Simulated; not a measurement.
# Se2CuCr, a composed functional: a self-consistent calculation at fixed positions

Program: an electronic-structure code (development build), plane waves with its own PAW datasets. The cell is a known structure type with other elements put in, then strained and with its atoms displaced. It was generated, and needn't be a real material.

## Input

Lengths are in Å, energies in eV and positions fractional. Keys for the starting density, mixing and convergence are left out.

```yaml
crystal:
  lattice:
    - [1.871916, 3.241501, 0.001704]
    - [-1.868125, 3.239312, 0.00267]
    - [-0.002991, -2.15575, 6.709099]
  atoms:
    - { symbol: Se, position: [0.773291, 0.692315, 0.206829] }
    - { symbol: Se, position: [0.344574, 0.26077, 0.778797] }
    - { symbol: Cu, position: [0.878484, 0.928199, 0.577718] }
    - { symbol: Cr, position: [0.933474, 0.067013, 0.003639] }
kpoints:
  mp_grid: { grid: [6, 6, 3], shift: [0.0, 0.5, 0.5] }
magnetization:
  spin_polarized: false
scf:
  occupations: { method: gaussian, width: 0.2909 }
  lower_state_search: "off"
hamiltonian:
  pseudopotentials: { kind: paw }
  xc: { exchange: { rpbe: 0.84, b88: 0.16 }, correlation: pbe }
basis:
  ecutwfc: 420
```

## Result

- Free energy: -20965.0052 eV per cell, -5241.2513 eV per atom (its zero depends on the PAW datasets)
- Energy extrapolated to zero smearing: -20964.8745 eV per cell
- Valence electrons: 65
- k-points at the start of the run: 54
- Spin: not polarised

Electrons near each atom are the smooth valence density's integral over a sphere (radii in Å: Se 1.40, Cu 1.40, Cr 1.40). The spheres may overlap, only waves up to 11 Å⁻¹ are summed, and the values aren't ionic charges.

| Atom | Electrons |
|---|---|
| Se 1 | 15.13 |
| Se 2 | 15.21 |
| Cu 3 | 18.39 |
| Cr 4 | 13.42 |

Long-wave Fourier components of the smooth valence density, as its integral over the cell times exp(-iG·r), in electrons:

| h k l | d, Å | Re | Im |
|---|---|---|---|
| 0 0 1 | 6.711 | 3.52 | 8.34 |
| 0 0 2 | 3.355 | -2.33 | -15.0 |
| 1 0 0 | 3.200 | 15.0 | 16.2 |
| 1 1 -1 | 3.199 | 16.4 | -15.9 |
| 0 1 0 | 3.197 | 17.6 | 1.77 |
| 1 1 0 | 3.086 | -4.85 | 18.2 |
| 1 0 -1 | 3.085 | -16.2 | -0.88 |
| 0 1 -1 | 3.081 | -21.9 | -17.9 |
| 1 0 1 | 2.725 | 12.0 | -6.16 |
| 0 1 1 | 2.724 | 12.0 | 0.26 |
| 1 1 -2 | 2.723 | 19.9 | 5.42 |
| 1 1 1 | 2.526 | -13.4 | -6.94 |
| 1 0 -2 | 2.524 | 1.16 | 18.9 |
| 0 1 -2 | 2.522 | 5.03 | 9.86 |

This state isn't known to be the ground state.
